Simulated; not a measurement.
# RuNb, a composed functional: a self-consistent calculation at fixed positions

Program: an electronic-structure code (development build), plane waves with its own PAW datasets. The cell matches entry 1523398 of the Crystallography Open Database, at 1.027 times its volume per atom.

## Input

Lengths are in Å, energies in eV and positions fractional. Keys for the starting density, mixing and convergence are left out.

```yaml
crystal:
  lattice:
    - [3.212754, 0.0, 0.0]
    - [0.0, 3.212754, 0.0]
    - [0.0, 0.0, 3.212754]
  atoms:
    - { symbol: Ru, position: [0.5, 0.5, 0.5] }
    - { symbol: Nb, position: [0.0, 0.0, 0.0] }
kpoints:
  mp_grid: { grid: [4, 4, 4], shift: [0, 0, 0] }
magnetization:
  spin_polarized: false
scf:
  occupations: { method: fermi_dirac }
hamiltonian:
  pseudopotentials: { kind: paw }
  xc: { exchange: pbesol, correlation: pbesol, exx: { coeff: 0.425 } }
basis:
  ecutwfc: 420
```

## Result

The hybrid ran on the mesh above. Its free energy and density were then corrected to a 6×6×6 mesh, by adding the change that a PBEsol run showed between the two meshes.

- Free energy: -10374.3220 eV per cell, -5187.1610 eV per atom (its zero depends on the PAW datasets)
- Valence electrons: 29
- k-points at the start of the run: 10
- Spin: not polarised

Electrons near each atom are the smooth valence density's integral over a sphere (radii in Å: Ru 1.40, Nb 1.40). The spheres may overlap, only waves up to 11 Å⁻¹ are summed, and the values aren't ionic charges.

| Atom | Electrons |
|---|---|
| Ru 1 | 15.25 |
| Nb 2 | 11.23 |

Long-wave Fourier components of the smooth valence density, as its integral over the cell times exp(-iG·r), in electrons:

| h k l | d, Å | Re | Im |
|---|---|---|---|
| 0 0 1 | 3.213 | -3.06 | 0.00 |
| 0 1 0 | 3.213 | -3.06 | 0.00 |
| 1 0 0 | 3.213 | -3.06 | 0.00 |
| 0 1 1 | 2.272 | 11.5 | 0.00 |
| 0 1 -1 | 2.272 | 11.5 | 0.00 |
| 1 0 1 | 2.272 | 11.5 | 0.00 |
| 1 0 -1 | 2.272 | 11.5 | 0.00 |
| 1 1 0 | 2.272 | 11.5 | 0.00 |
| 1 -1 0 | 2.272 | 11.5 | 0.00 |
| 1 1 1 | 1.855 | -1.82 | 0.00 |
| 1 1 -1 | 1.855 | -1.82 | 0.00 |
| 1 -1 1 | 1.855 | -1.82 | 0.00 |
| 1 -1 -1 | 1.855 | -1.82 | 0.00 |
| 0 0 2 | 1.606 | 5.84 | 0.00 |

This state isn't known to be the ground state.
